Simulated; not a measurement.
# SeO8Eu4, LDA: a self-consistent calculation at fixed positions

Program: an electronic-structure code (development build), plane waves with its own PAW datasets. The cell is a crystal's, with a point defect. It was generated, and needn't be a real material.

## Input

Lengths are in Å, energies in eV and positions fractional. Keys for the starting density, mixing and convergence are left out.

```yaml
crystal:
  lattice:
    - [-3.183528, 0.005588, 5.297316]
    - [3.272387, 0.000183, 5.350641]
    - [3.222378, 6.679292, 0.030238]
  atoms:
    - { symbol: Se, position: [0.877351, 0.876391, 0.75704] }
    - { symbol: O, position: [0.306461, 0.141042, 0.101422] }
    - { symbol: O, position: [0.152507, 0.288863, 0.394887] }
    - { symbol: O, position: [0.248511, 0.809109, 0.407774] }
    - { symbol: O, position: [0.780705, 0.261929, 0.089871] }
    - { symbol: O, position: [0.684816, 0.855933, 0.886362] }
    - { symbol: O, position: [0.870141, 0.688648, 0.614914] }
    - { symbol: O, position: [0.754094, 0.189847, 0.602045] }
    - { symbol: O, position: [0.215939, 0.734835, 0.899426] }
    - { symbol: Eu, position: [0.435687, 0.445612, 0.228204] }
    - { symbol: Eu, position: [0.809676, 0.798614, 0.257812] }
    - { symbol: Eu, position: [0.567318, 0.563736, 0.754741] }
    - { symbol: Eu, position: [0.193605, 0.184443, 0.753609] }
kpoints:
  mp_grid: { grid: [4, 4, 3], shift: [0.0, 0.5, 0.0] }
magnetization:
  spin_polarized: false
scf:
  occupations: { method: fermi_dirac }
  lower_state_search: "off"
hamiltonian:
  pseudopotentials: { kind: paw }
  xc: lda
basis:
  ecutwfc: 420
```

## Result

- Free energy: -44064.7274 eV per cell, -3389.5944 eV per atom (its zero depends on the PAW datasets)
- Energy extrapolated to zero smearing: -44063.0411 eV per cell
- Valence electrons: 132
- k-points at the start of the run: 24
- Spin: not polarised

Electrons near each atom are the smooth valence density's integral over a sphere (radii in Å: Se 1.40, O 0.95, Eu 1.40). The spheres may overlap, only waves up to 11 Å⁻¹ are summed, and the values aren't ionic charges.

| Atom | Electrons |
|---|---|
| Se 1 | 17.11 |
| O 2 | 5.40 |
| O 3 | 5.37 |
| O 4 | 5.37 |
| O 5 | 5.43 |
| O 6 | 5.73 |
| O 7 | 5.69 |
| O 8 | 5.69 |
| O 9 | 5.70 |
| Eu 10 | 14.64 |
| Eu 11 | 14.60 |
| Eu 12 | 14.72 |
| Eu 13 | 14.69 |

Long-wave Fourier components of the smooth valence density, as its integral over the cell times exp(-iG·r), in electrons:

| h k l | d, Å | Re | Im |
|---|---|---|---|
| 0 0 1 | 6.682 | 2.85 | 15.3 |
| 1 1 0 | 5.323 | -0.73 | 11.4 |
| 0 1 0 | 5.136 | 0.67 | 10.1 |
| 0 1 1 | 5.133 | -4.32 | 9.21 |
| 1 0 0 | 5.074 | -0.01 | 8.47 |
| 1 0 -1 | 5.066 | -1.43 | -9.79 |
| 1 1 1 | 4.166 | 14.2 | 1.08 |
| 1 1 -1 | 4.161 | -10.8 | 0.46 |
| 0 1 -1 | 3.478 | 8.85 | -10.2 |
| 0 1 2 | 3.475 | -12.8 | -6.62 |
| 1 0 1 | 3.460 | -14.8 | 8.32 |
| 1 0 -2 | 3.453 | -9.53 | -12.1 |
| 0 0 2 | 3.341 | -41.8 | 0.38 |
| 1 -1 -1 | 3.228 | 1.75 | -10.1 |

This state isn't known to be the ground state.
